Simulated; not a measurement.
# GaTh, PBE: a self-consistent calculation at fixed positions

Program: an electronic-structure code (development build), plane waves with its own PAW datasets. The cell is a crystal's, with a point defect. It was generated, and needn't be a real material.

## Input

Lengths are in Å, energies in eV and positions fractional. Keys for the starting density, mixing and convergence are left out.

```yaml
crystal:
  lattice:
    - [4.479706, 0.01311, 0.044717]
    - [-2.2285, 3.913005, 0.001426]
    - [0.042414, 0.02605, 4.258644]
  atoms:
    - { symbol: Ga, position: [0.710496, 0.351876, 0.476353] }
    - { symbol: Th, position: [0.04549, 0.064824, 0.01277] }
kpoints:
  mp_grid: { grid: [5, 5, 4], shift: [0.0, 0.0, 0.0] }
magnetization:
  spin_polarized: false
scf:
  occupations: { method: fermi_dirac }
  lower_state_search: "off"
hamiltonian:
  pseudopotentials: { kind: paw }
  xc: pbe
basis:
  ecutwfc: 420
```

## Result

- Free energy: -17016.1302 eV per cell, -8508.0651 eV per atom (its zero depends on the PAW datasets)
- Energy extrapolated to zero smearing: -17016.0696 eV per cell
- Valence electrons: 25
- k-points at the start of the run: 51
- Spin: not polarised

Electrons near each atom are the smooth valence density's integral over a sphere (radii in Å: Ga 1.40, Th 1.40). The spheres may overlap, only waves up to 11 Å⁻¹ are summed, and the values aren't ionic charges.

| Atom | Electrons |
|---|---|
| Ga 1 | 11.84 |
| Th 2 | 8.36 |

Long-wave Fourier components of the smooth valence density, as its integral over the cell times exp(-iG·r), in electrons:

| h k l | d, Å | Re | Im |
|---|---|---|---|
| 0 0 1 | 4.258 | -4.26 | -2.13 |
| 0 1 0 | 3.919 | -0.85 | -10.6 |
| 1 0 0 | 3.898 | 2.99 | 8.38 |
| 1 -1 0 | 3.880 | -0.84 | -7.27 |
| 1 0 1 | 2.909 | 6.73 | -9.35 |
| 0 1 1 | 2.901 | 7.23 | 6.13 |
| 1 -1 1 | 2.884 | 7.92 | 7.63 |
| 0 1 -1 | 2.866 | 9.45 | 5.03 |
| 1 -1 -1 | 2.852 | 9.77 | 6.44 |
| 1 0 -1 | 2.842 | 4.15 | -9.28 |
| 1 1 0 | 2.263 | 8.47 | -4.12 |
| 1 -2 0 | 2.251 | 9.12 | 0.62 |
| 2 -1 0 | 2.240 | 8.56 | -3.44 |
| 0 0 2 | 2.129 | 8.34 | 1.86 |

This state isn't known to be the ground state.
